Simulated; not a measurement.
# NH3, r2SCAN: a self-consistent calculation at fixed positions

Program: an electronic-structure code (development build), plane waves with its own PAW datasets. The system is an isolated atom, molecule or cluster in a periodic box.

## Input

Lengths are in Å, energies in eV and positions fractional. Keys for the starting density, mixing and convergence are left out.

```yaml
crystal:
  lattice:
    - [12.434401, 0.0, 0.0]
    - [0.0, 11.917601, 0.0]
    - [0.0, 0.0, 12.518843]
  atoms:
    - { symbol: "N", position: [0.470775362, 0.483134986, 0.499972183] }
    - { symbol: H, position: [0.442764094, 0.514993093, 0.560222446] }
    - { symbol: H, position: [0.477213108, 0.538035704, 0.439777554] }
    - { symbol: H, position: [0.557235906, 0.461964296, 0.527810916] }
kpoints:
  mp_grid: { grid: [1, 1, 1], shift: [0.0, 0.0, 0.0] }
magnetization:
  spin_polarized: false
scf:
  occupations: { method: gaussian, width: 0.0174 }
  lower_state_search: "off"
hamiltonian:
  pseudopotentials: { kind: paw }
  xc: r2scan
basis:
  ecutwfc: 500
```

## Result

- Free energy: -433.0131 eV per cell, -108.2533 eV per atom (its zero depends on the PAW datasets)
- Energy extrapolated to zero smearing: -433.0131 eV per cell
- Valence electrons: 8
- k-points at the start of the run: 1
- Spin: not polarised

Electrons near each atom are the smooth valence density's integral over a sphere (radii in Å: N 1.02, H 0.66). The spheres may overlap, only waves up to 11 Å⁻¹ are summed, and the values aren't ionic charges.

| Atom | Electrons |
|---|---|
| N 1 | 5.45 |
| H 2 | 1.19 |
| H 3 | 0.99 |
| H 4 | 0.75 |

Long-wave Fourier components of the smooth valence density, as its integral over the cell times exp(-iG·r), in electrons:

| h k l | d, Å | Re | Im |
|---|---|---|---|
| 0 0 1 | 12.519 | -7.68 | 0.12 |
| 1 0 0 | 12.434 | -7.59 | -1.11 |
| 0 1 0 | 11.918 | -7.67 | -0.54 |
| 1 0 1 | 8.822 | 7.29 | 0.96 |
| 1 0 -1 | 8.822 | 7.29 | 1.16 |
| 0 1 1 | 8.632 | 7.41 | 0.41 |
| 0 1 -1 | 8.632 | 7.32 | 0.67 |
| 1 1 0 | 8.604 | 7.25 | 1.58 |
| 1 -1 0 | 8.604 | 7.31 | 0.56 |
| 1 1 1 | 7.091 | -7.01 | -1.41 |
| 1 1 -1 | 7.091 | -6.91 | -1.64 |
| 1 -1 1 | 7.091 | -6.98 | -0.42 |
| 1 -1 -1 | 7.091 | -7.07 | -0.61 |
| 0 0 2 | 6.259 | 6.81 | -0.23 |

This state isn't known to be the ground state.
